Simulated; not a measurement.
# Sn4Zr12, PBE: a self-consistent calculation at fixed positions

Program: an electronic-structure code (development build), plane waves with its own PAW datasets. The cell is a slab in vacuum. It was generated, and needn't be a real material.

## Input

Lengths are in Å, energies in eV and positions fractional. Keys for the starting density, mixing and convergence are left out.

```yaml
crystal:
  lattice:
    - [8.072437, 0.0, 0.0]
    - [3.99217, 6.992622, 0.0]
    - [0.0, 0.0, 22.63440361]
  atoms:
    - { symbol: Sn, position: [0.784486, 0.79457, 0.43991041] }
    - { symbol: Sn, position: [0.443644, 0.453372, 0.59291628] }
    - { symbol: Sn, position: [0.453006, 0.460442, 0.37553453] }
    - { symbol: Sn, position: [0.122536, 0.130951, 0.51595669] }
    - { symbol: Zr, position: [0.372255, 0.131112, 0.41093205] }
    - { symbol: Zr, position: [0.056619, 0.768385, 0.55254241] }
    - { symbol: Zr, position: [0.69374, 0.224662, 0.48015255] }
    - { symbol: Zr, position: [0.379428, 0.861585, 0.62446548] }
    - { symbol: Zr, position: [0.205349, 0.46523, 0.47616551] }
    - { symbol: Zr, position: [0.901354, 0.104308, 0.61799565] }
    - { symbol: Zr, position: [0.874587, 0.377398, 0.4034197] }
    - { symbol: Zr, position: [0.539308, 0.049811, 0.55097039] }
    - { symbol: Zr, position: [0.459889, 0.69066, 0.48511496] }
    - { symbol: Zr, position: [0.128747, 0.368162, 0.62387835] }
    - { symbol: Zr, position: [0.121236, 0.875652, 0.40649849] }
    - { symbol: Zr, position: [0.803653, 0.554789, 0.55123767] }
kpoints:
  mp_grid: { grid: [3, 3, 1], shift: [0.5, 0.5, 0.0] }
magnetization:
  spin_polarized: false
scf:
  occupations: { method: cold, width: 0.2027 }
  lower_state_search: "off"
hamiltonian:
  pseudopotentials: { kind: paw }
  xc: pbe
efield:
  axis: 3
  dipole_correction: true
  amplitude: -0.252
basis:
  ecutwfc: 420
```

## Result

- Free energy: -74296.3504 eV per cell, -4643.5219 eV per atom (its zero depends on the PAW datasets)
- Energy extrapolated to zero smearing: -74296.3370 eV per cell
- Valence electrons: 200
- k-points at the start of the run: 5
- Spin: not polarised

Electrons near each atom are the smooth valence density's integral over a sphere (radii in Å: Sn 1.40, Zr 1.40). The spheres may overlap, only waves up to 11 Å⁻¹ are summed, and the values aren't ionic charges.

| Atom | Electrons |
|---|---|
| Sn 1 | 12.31 |
| Sn 2 | 12.33 |
| Sn 3 | 12.30 |
| Sn 4 | 12.34 |
| Zr 5 | 9.94 |
| Zr 6 | 10.10 |
| Zr 7 | 10.05 |
| Zr 8 | 9.88 |
| Zr 9 | 10.14 |
| Zr 10 | 9.93 |
| Zr 11 | 9.87 |
| Zr 12 | 10.01 |
| Zr 13 | 10.02 |
| Zr 14 | 9.94 |
| Zr 15 | 9.86 |
| Zr 16 | 10.03 |

Long-wave Fourier components of the smooth valence density, as its integral over the cell times exp(-iG·r), in electrons:

| h k l | d, Å | Re | Im |
|---|---|---|---|
| 0 0 1 | 22.634 | -172 | 6.29 |
| 0 0 2 | 11.317 | 103 | -7.55 |
| 0 0 3 | 7.545 | -27.2 | 3.12 |
| 1 0 0 | 7.010 | -4.18 | -14.4 |
| 0 1 0 | 6.993 | -8.37 | -9.54 |
| 1 1 0 | 6.972 | 9.40 | -0.70 |
| 1 0 1 | 6.697 | 6.96 | 14.9 |
| 1 0 -1 | 6.697 | -1.78 | 5.22 |
| 0 1 1 | 6.681 | 7.01 | 11.9 |
| 0 1 -1 | 6.681 | 5.07 | 1.21 |
| 1 1 1 | 6.663 | -0.94 | -2.45 |
| 1 1 -1 | 6.663 | -10.6 | 2.09 |
| 1 0 2 | 5.960 | -5.19 | -5.76 |
| 1 0 -2 | 5.960 | 7.31 | 5.42 |

This state isn't known to be the ground state.
